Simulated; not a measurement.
# CaO4, PBE: a self-consistent calculation at fixed positions

Program: an electronic-structure code (development build), plane waves with its own PAW datasets. The system is an isolated atom, molecule or cluster in a periodic box.

## Input

Lengths are in Å, energies in eV and positions fractional. Keys for the starting density, mixing and convergence are left out.

```yaml
crystal:
  lattice:
    - [13.19816, 0.0, 0.0]
    - [0.0, 13.19816, 0.0]
    - [0.0, 0.0, 13.19816]
  atoms:
    - { symbol: Ca, position: [0.5, 0.5, 0.5] }
    - { symbol: O, position: [0.66031522, 0.5, 0.5] }
    - { symbol: O, position: [0.5, 0.66031522, 0.5] }
    - { symbol: O, position: [0.33968478, 0.5, 0.5] }
    - { symbol: O, position: [0.5, 0.33968478, 0.5] }
kpoints:
  mp_grid: { grid: [1, 1, 1], shift: [0.0, 0.0, 0.0] }
magnetization:
  spin_polarized: false
scf:
  occupations: { method: fermi_dirac }
  lower_state_search: "off"
hamiltonian:
  pseudopotentials: { kind: paw }
  xc: pbe
basis:
  ecutwfc: 420
```

## Result

- Free energy: -4069.8327 eV per cell, -813.9665 eV per atom (its zero depends on the PAW datasets)
- Energy extrapolated to zero smearing: -4069.5174 eV per cell
- Valence electrons: 34
- k-points at the start of the run: 1
- Spin: not polarised

Electrons near each atom are the smooth valence density's integral over a sphere (radii in Å: Ca 1.40, O 0.95). The spheres may overlap, only waves up to 11 Å⁻¹ are summed, and the values aren't ionic charges.

| Atom | Electrons |
|---|---|
| Ca 1 | 8.92 |
| O 2 | 5.20 |
| O 3 | 5.20 |
| O 4 | 5.20 |
| O 5 | 5.20 |

Long-wave Fourier components of the smooth valence density, as its integral over the cell times exp(-iG·r), in electrons:

| h k l | d, Å | Re | Im |
|---|---|---|---|
| 0 0 1 | 13.198 | -33.3 | 0.00 |
| 0 1 0 | 13.198 | -27.5 | 0.00 |
| 1 0 0 | 13.198 | -27.5 | 0.00 |
| 0 1 1 | 9.332 | 26.9 | 0.00 |
| 0 1 -1 | 9.332 | 26.9 | 0.00 |
| 1 0 1 | 9.332 | 26.9 | 0.00 |
| 1 0 -1 | 9.332 | 26.9 | 0.00 |
| 1 1 0 | 9.332 | 21.4 | 0.00 |
| 1 -1 0 | 9.332 | 21.4 | 0.00 |
| 1 1 1 | 7.620 | -20.9 | 0.00 |
| 1 1 -1 | 7.620 | -20.9 | 0.00 |
| 1 -1 1 | 7.620 | -20.9 | 0.00 |
| 1 -1 -1 | 7.620 | -20.9 | 0.00 |
| 0 0 2 | 6.599 | 31.1 | 0.00 |

This state isn't known to be the ground state.
